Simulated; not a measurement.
# Pd3LuB, PBE: a self-consistent calculation at fixed positions

Program: an electronic-structure code (development build), plane waves with its own PAW datasets. The cell is strained, with displaced atoms. It was generated, and needn't be a real material.

## Input

Lengths are in Å, energies in eV and positions fractional. Keys for the starting density, mixing and convergence are left out.

```yaml
crystal:
  lattice:
    - [4.161299, 0.039677, -0.01648]
    - [0.039677, 4.234238, -0.170726]
    - [-0.01648, -0.170726, 4.141993]
  atoms:
    - { symbol: Pd, position: [0.976466, 0.490744, 0.46894] }
    - { symbol: Pd, position: [0.583056, 0.00971, 0.524389] }
    - { symbol: Pd, position: [0.527016, 0.540041, 0.033107] }
    - { symbol: Lu, position: [0.004764, 0.002214, 0.986414] }
    - { symbol: B, position: [0.488701, 0.522649, 0.501542] }
kpoints:
  mp_grid: { grid: [4, 4, 4], shift: [0.0, 0.0, 0.5] }
magnetization:
  spin_polarized: false
scf:
  occupations: { method: fermi_dirac }
  lower_state_search: "off"
hamiltonian:
  pseudopotentials: { kind: paw }
  xc: pbe
basis:
  ecutwfc: 420
```

## Result

- Free energy: -35809.0865 eV per cell, -7161.8173 eV per atom (its zero depends on the PAW datasets)
- Energy extrapolated to zero smearing: -35809.0436 eV per cell
- Valence electrons: 82
- k-points at the start of the run: 32
- Spin: not polarised

Electrons near each atom are the smooth valence density's integral over a sphere (radii in Å: Pd 1.40, Lu 1.40, B 1.15). The spheres may overlap, only waves up to 11 Å⁻¹ are summed, and the values aren't ionic charges.

| Atom | Electrons |
|---|---|
| Pd 1 | 17.73 |
| Pd 2 | 17.67 |
| Pd 3 | 17.70 |
| Lu 4 | 22.99 |
| B 5 | 3.36 |

Long-wave Fourier components of the smooth valence density, as its integral over the cell times exp(-iG·r), in electrons:

| h k l | d, Å | Re | Im |
|---|---|---|---|
| 0 1 0 | 4.223 | 4.33 | 1.87 |
| 1 0 0 | 4.161 | 5.82 | 10.9 |
| 0 0 1 | 4.132 | 3.91 | -1.79 |
| 0 1 -1 | 3.081 | 6.79 | -4.14 |
| 1 1 0 | 2.991 | 7.99 | -1.54 |
| 1 0 -1 | 2.942 | 5.94 | -5.86 |
| 1 -1 0 | 2.937 | 7.96 | 5.08 |
| 1 0 1 | 2.922 | 5.71 | -5.72 |
| 0 1 1 | 2.840 | 7.68 | 11.1 |
| 1 1 -1 | 2.498 | 42.4 | -7.91 |
| 1 -1 1 | 2.454 | 40.7 | -3.22 |
| 1 1 1 | 2.354 | 36.3 | -7.32 |
| 1 -1 -1 | 2.337 | 40.0 | -2.73 |
| 0 2 0 | 2.111 | 36.6 | -4.42 |

This state isn't known to be the ground state.
